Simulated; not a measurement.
# BH, r2SCAN: a self-consistent calculation at fixed positions

Program: an electronic-structure code (development build), plane waves with its own PAW datasets. The system is an isolated atom, molecule or cluster in a periodic box.

## Input

Lengths are in Å, energies in eV and positions fractional. Keys for the starting density, mixing and convergence are left out.

```yaml
crystal:
  lattice:
    - [9.087612, 0.0, 0.0]
    - [0.0, 9.087612, 0.0]
    - [0.0, 0.0, 9.087612]
  atoms:
    - { symbol: B, position: [0.5, 0.5, 0.438477057], spin: 1.0 }
    - { symbol: H, position: [0.5, 0.5, 0.561522943], spin: 1.0 }
kpoints:
  mp_grid: { grid: [1, 1, 1], shift: [0.0, 0.0, 0.0] }
magnetization:
  spin_polarized: true
scf:
  occupations: { method: fermi_dirac, width: 0.0428 }
hamiltonian:
  pseudopotentials: { kind: paw }
  xc: r2scan
basis:
  ecutwfc: 500
```

## Result

- Free energy: -167.3882 eV per cell, -83.6941 eV per atom (its zero depends on the PAW datasets)
- Energy extrapolated to zero smearing: -167.3882 eV per cell
- Valence electrons: 4
- k-points at the start of the run: 1 (the crystal's symmetry wasn't imposed)
- Spin: collinear, with every site's spin moment under 0.01 μB

Electrons near each atom are the smooth valence density's integral over a sphere (radii in Å: B 1.15, H 0.66). The spheres may overlap, only waves up to 11 Å⁻¹ are summed, and the values aren't ionic charges.

| Atom | Electrons |
|---|---|
| B 1 | 2.38 |
| H 2 | 0.88 |

Long-wave Fourier components of the smooth valence density, as its integral over the cell times exp(-iG·r), in electrons:

| h k l | d, Å | Re | Im |
|---|---|---|---|
| 0 0 1 | 9.088 | -3.25 | -0.81 |
| 0 1 0 | 9.088 | -3.68 | 0.00 |
| 1 0 0 | 9.088 | -3.70 | 0.00 |
| 0 1 1 | 6.426 | 3.01 | 0.70 |
| 0 1 -1 | 6.426 | 3.01 | -0.70 |
| 1 0 1 | 6.426 | 3.02 | 0.70 |
| 1 0 -1 | 6.426 | 3.02 | -0.70 |
| 1 1 0 | 6.426 | 3.43 | 0.00 |
| 1 -1 0 | 6.426 | 3.38 | 0.00 |
| 1 1 1 | 5.247 | -2.82 | -0.62 |
| 1 1 -1 | 5.247 | -2.82 | 0.62 |
| 1 -1 1 | 5.247 | -2.78 | -0.60 |
| 1 -1 -1 | 5.247 | -2.78 | 0.60 |
| 0 0 2 | 4.544 | 1.71 | 0.83 |

This state isn't known to be the ground state.
